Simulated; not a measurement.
# V4H2, PBE: a self-consistent calculation at fixed positions

Program: an electronic-structure code (development build), plane waves with its own PAW datasets. The cell is strained, with displaced atoms. It was generated, and needn't be a real material.

## Input

Lengths are in Å, energies in eV and positions fractional. Keys for the starting density, mixing and convergence are left out.

```yaml
crystal:
  lattice:
    - [2.224665, 4.388407, -0.065119]
    - [2.20364, -1.452383, 0.002027]
    - [0.452808, 0.051179, -4.376691]
  atoms:
    - { symbol: V, position: [0.010256, 0.002142, 0.976349] }
    - { symbol: V, position: [0.495755, 0.507075, 0.019827] }
    - { symbol: V, position: [0.229091, 0.786662, 0.499261] }
    - { symbol: V, position: [0.732922, 0.27364, 0.515366] }
    - { symbol: H, position: [0.37533, 0.136394, 0.752629] }
    - { symbol: H, position: [0.892222, 0.612113, 0.737384] }
kpoints:
  mp_grid: { grid: [4, 7, 4], shift: [0.5, 0.0, 0.0] }
magnetization:
  spin_polarized: false
scf:
  occupations: { method: fermi_dirac }
  lower_state_search: "off"
hamiltonian:
  pseudopotentials: { kind: paw }
  xc: pbe
basis:
  ecutwfc: 420
```

## Result

- Free energy: -11681.4476 eV per cell, -1946.9079 eV per atom (its zero depends on the PAW datasets)
- Energy extrapolated to zero smearing: -11681.3846 eV per cell
- Valence electrons: 54
- k-points at the start of the run: 56
- Spin: not polarised

Electrons near each atom are the smooth valence density's integral over a sphere (radii in Å: V 1.40, H 0.66). The spheres may overlap, only waves up to 11 Å⁻¹ are summed, and the values aren't ionic charges.

| Atom | Electrons |
|---|---|
| V 1 | 12.71 |
| V 2 | 12.59 |
| V 3 | 12.72 |
| V 4 | 12.68 |
| H 5 | 0.81 |
| H 6 | 0.85 |

Long-wave Fourier components of the smooth valence density, as its integral over the cell times exp(-iG·r), in electrons:

| h k l | d, Å | Re | Im |
|---|---|---|---|
| 1 0 0 | 4.873 | 0.31 | -1.02 |
| 0 0 1 | 4.373 | -0.21 | 2.75 |
| 1 0 1 | 3.392 | -1.13 | 1.61 |
| 1 0 -1 | 3.133 | 0.47 | -3.15 |
| 0 1 0 | 2.612 | 0.55 | 0.06 |
| 2 0 0 | 2.437 | 0.46 | -2.79 |
| 1 -1 0 | 2.426 | 0.57 | -5.19 |
| 0 1 1 | 2.334 | 0.26 | 1.91 |
| 2 0 1 | 2.204 | 24.0 | 2.17 |
| 1 1 0 | 2.196 | 24.1 | -1.43 |
| 0 0 2 | 2.186 | 23.4 | -0.93 |
| 0 1 -1 | 2.161 | -1.18 | -1.33 |
| 1 -1 -1 | 2.160 | 22.7 | 4.36 |
| 1 -1 1 | 2.085 | 24.2 | 3.32 |

This state isn't known to be the ground state.
